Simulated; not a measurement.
# SbMg2, PBE: a self-consistent calculation at fixed positions

Program: an electronic-structure code (development build), plane waves with its own PAW datasets. The cell is a known structure type with other elements put in, then strained and with its atoms displaced. It was generated, and needn't be a real material.

## Input

Lengths are in Å, energies in eV and positions fractional. Keys for the starting density, mixing and convergence are left out.

```yaml
crystal:
  lattice:
    - [0.016507, 3.293828, 3.486705]
    - [3.631929, -0.137238, 3.640449]
    - [3.46209, 3.277733, 0.032602]
  atoms:
    - { symbol: Sb, position: [0.957552, 0.954255, 0.129194] }
    - { symbol: Mg, position: [0.179877, 0.409893, 0.218879] }
    - { symbol: Mg, position: [0.824093, 0.734992, 0.750121] }
kpoints:
  mp_grid: { grid: [5, 4, 5], shift: [0.0, 0.5, 0.0] }
magnetization:
  spin_polarized: false
scf:
  occupations: { method: fermi_dirac }
  lower_state_search: "off"
hamiltonian:
  pseudopotentials: { kind: paw }
  xc: pbe
basis:
  ecutwfc: 420
```

## Result

- Free energy: -10330.8310 eV per cell, -3443.6103 eV per atom (its zero depends on the PAW datasets)
- Energy extrapolated to zero smearing: -10330.7996 eV per cell
- Valence electrons: 35
- k-points at the start of the run: 50
- Spin: not polarised

Electrons near each atom are the smooth valence density's integral over a sphere (radii in Å: Sb 1.40, Mg 1.40). The spheres may overlap, only waves up to 11 Å⁻¹ are summed, and the values aren't ionic charges.

| Atom | Electrons |
|---|---|
| Sb 1 | 13.34 |
| Mg 2 | 9.08 |
| Mg 3 | 9.01 |

Long-wave Fourier components of the smooth valence density, as its integral over the cell times exp(-iG·r), in electrons:

| h k l | d, Å | Re | Im |
|---|---|---|---|
| 0 1 0 | 4.191 | 3.15 | 6.94 |
| 1 1 1 | 3.971 | 10.5 | -2.76 |
| 1 0 0 | 3.957 | 17.4 | 2.79 |
| 0 0 1 | 3.932 | 8.97 | -7.75 |
| 1 1 0 | 3.542 | -4.83 | 12.2 |
| 0 1 1 | 3.533 | -3.92 | -0.31 |
| 1 0 1 | 3.351 | -4.15 | -6.16 |
| 1 2 1 | 2.568 | 15.3 | -7.95 |
| 1 -1 0 | 2.485 | 13.6 | 2.72 |
| 0 1 -1 | 2.476 | 12.0 | 1.14 |
| 1 0 -1 | 2.439 | 15.4 | 5.05 |
| 2 1 1 | 2.394 | 17.7 | -4.23 |
| 1 1 2 | 2.380 | 15.5 | -9.54 |
| 1 2 0 | 2.185 | 8.63 | -1.03 |

This state isn't known to be the ground state.
